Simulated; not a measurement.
# PdHgCl6Rb2, PBEsol: a self-consistent calculation at fixed positions

Program: an electronic-structure code (development build), plane waves with its own PAW datasets. The cell is a known structure type with other elements put in, then strained and with its atoms displaced. It was generated, and needn't be a real material.

## Input

Lengths are in Å, energies in eV and positions fractional. Keys for the starting density, mixing and convergence are left out.

```yaml
crystal:
  lattice:
    - [-0.109791, 7.446087, -0.133999]
    - [7.228506, -0.109791, 0.125483]
    - [3.467558, 3.766177, -5.466438]
  atoms:
    - { symbol: Pd, position: [0.030133, 0.022092, 0.986945] }
    - { symbol: Hg, position: [0.515245, 0.48619, 0.01364] }
    - { symbol: Cl, position: [0.300744, 0.265793, 0.399151] }
    - { symbol: Cl, position: [0.676918, 0.673021, 0.592964] }
    - { symbol: Rb, position: [0.699479, 0.234482, 0.567108] }
    - { symbol: Rb, position: [0.245316, 0.739077, 0.511696] }
    - { symbol: Cl, position: [0.22507, 0.193754, 0.985392] }
    - { symbol: Cl, position: [0.212515, 0.742874, 0.050648] }
    - { symbol: Cl, position: [0.819559, 0.793454, 0.983286] }
    - { symbol: Cl, position: [0.769329, 0.16502, 0.042634] }
kpoints:
  mp_grid: { grid: [3, 3, 4], shift: [0.5, 0.0, 0.0] }
magnetization:
  spin_polarized: false
scf:
  occupations: { method: fermi_dirac }
  lower_state_search: "off"
hamiltonian:
  pseudopotentials: { kind: paw }
  xc: pbesol
basis:
  ecutwfc: 420
```

## Result

- Free energy: -33382.0716 eV per cell, -3338.2072 eV per atom (its zero depends on the PAW datasets)
- Energy extrapolated to zero smearing: -33382.0711 eV per cell
- Valence electrons: 98
- k-points at the start of the run: 19
- Spin: not polarised

Electrons near each atom are the smooth valence density's integral over a sphere (radii in Å: Pd 1.40, Hg 1.40, Cl 1.28, Rb 1.40). The spheres may overlap, only waves up to 11 Å⁻¹ are summed, and the values aren't ionic charges.

| Atom | Electrons |
|---|---|
| Pd 1 | 18.14 |
| Hg 2 | 18.77 |
| Cl 3 | 6.38 |
| Cl 4 | 6.21 |
| Rb 5 | 7.43 |
| Rb 6 | 7.43 |
| Cl 7 | 6.88 |
| Cl 8 | 6.17 |
| Cl 9 | 6.28 |
| Cl 10 | 6.32 |

Long-wave Fourier components of the smooth valence density, as its integral over the cell times exp(-iG·r), in electrons:

| h k l | d, Å | Re | Im |
|---|---|---|---|
| 1 0 1 | 6.251 | 0.86 | 0.59 |
| 0 1 0 | 6.118 | 1.67 | -3.32 |
| 1 0 0 | 6.049 | -2.64 | -2.35 |
| 0 1 1 | 5.933 | 3.77 | -1.57 |
| 0 0 1 | 5.457 | 32.6 | 0.67 |
| 1 -1 0 | 5.259 | 30.9 | -6.03 |
| 1 1 1 | 5.109 | 30.7 | -1.64 |
| 1 -1 1 | 3.884 | 32.2 | -0.76 |
| 1 1 2 | 3.731 | 31.1 | -12.5 |
| 1 1 0 | 3.729 | 31.3 | 0.20 |
| 2 0 1 | 3.720 | 29.8 | -2.48 |
| 1 -1 -1 | 3.697 | 30.6 | -1.80 |
| 0 2 1 | 3.612 | 30.6 | -2.11 |
| 1 0 2 | 3.315 | 10.2 | 3.00 |

This state isn't known to be the ground state.
